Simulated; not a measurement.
# Na2MgC2O6, r2SCAN: a self-consistent calculation at fixed positions

Program: an electronic-structure code (development build), plane waves with its own PAW datasets. The cell is disordered. It was generated, and needn't be a real material.

## Input

Lengths are in Å, energies in eV and positions fractional. Keys for the starting density, mixing and convergence are left out.

```yaml
crystal:
  lattice:
    - [4.716241, -0.51742, 0.625758]
    - [-0.192148, 5.842268, 0.647503]
    - [-0.178565, 1.084036, 4.384783]
  atoms:
    - { symbol: Na, position: [0.560997, 0.492635, 0.769985] }
    - { symbol: Na, position: [0.122142, 0.802968, 0.475546] }
    - { symbol: Mg, position: [0.641889, 0.805826, 0.125057] }
    - { symbol: C, position: [0.252862, 0.47789, 0.30085] }
    - { symbol: C, position: [0.96901, 0.573443, 0.042901] }
    - { symbol: O, position: [0.399367, 0.082156, 0.876774] }
    - { symbol: O, position: [0.226838, 0.220088, 0.178278] }
    - { symbol: O, position: [0.448157, 0.231946, 0.470935] }
    - { symbol: O, position: [0.697361, 0.181399, 0.215596] }
    - { symbol: O, position: [0.062269, 0.968126, 0.880794] }
    - { symbol: O, position: [0.955665, 0.272064, 0.891193] }
kpoints:
  mp_grid: { grid: [4, 4, 4], shift: [0.5, 0.0, 0.0] }
magnetization:
  spin_polarized: false
scf:
  occupations: { method: fermi_dirac }
  lower_state_search: "off"
hamiltonian:
  pseudopotentials: { kind: paw }
  xc: r2scan
basis:
  ecutwfc: 500
```

## Result

- Free energy: -8791.4662 eV per cell, -799.2242 eV per atom (its zero depends on the PAW datasets)
- Energy extrapolated to zero smearing: -8791.4036 eV per cell
- Valence electrons: 72
- k-points at the start of the run: 32
- Spin: not polarised

Electrons near each atom are the smooth valence density's integral over a sphere (radii in Å: Na 1.40, Mg 1.40, C 1.06, O 0.95). The spheres may overlap, only waves up to 11 Å⁻¹ are summed, and the values aren't ionic charges.

| Atom | Electrons |
|---|---|
| Na 1 | 8.51 |
| Na 2 | 8.44 |
| Mg 3 | 9.10 |
| C 4 | 3.43 |
| C 5 | 3.30 |
| O 6 | 5.46 |
| O 7 | 5.46 |
| O 8 | 5.48 |
| O 9 | 5.44 |
| O 10 | 5.48 |
| O 11 | 5.37 |

Long-wave Fourier components of the smooth valence density, as the integral over the cell of the density times exp(-iG·r), in electrons:

| h k l | d, Å | Re | Im |
|---|---|---|---|
| 0 1 0 | 5.449 | 4.50 | -6.54 |
| 1 0 0 | 4.718 | -3.83 | -4.07 |
| 0 0 1 | 4.213 | 10.9 | -3.28 |
| 0 1 1 | 4.122 | 4.56 | -6.54 |
| 1 -1 0 | 3.880 | 6.77 | -9.20 |
| 1 0 1 | 3.336 | 2.04 | 8.99 |
| 1 1 0 | 3.319 | 1.06 | 1.55 |
| 1 -1 -1 | 3.116 | -5.00 | 6.10 |
| 1 1 1 | 3.092 | -1.63 | -0.99 |
| 1 0 -1 | 2.979 | -0.04 | 7.82 |
| 0 1 -1 | 2.873 | 1.71 | 0.72 |
| 0 2 1 | 2.787 | 4.34 | 13.5 |
| 0 2 0 | 2.725 | -8.83 | 1.42 |
| 1 -1 1 | 2.649 | 13.0 | 13.8 |

This state isn't known to be the ground state.
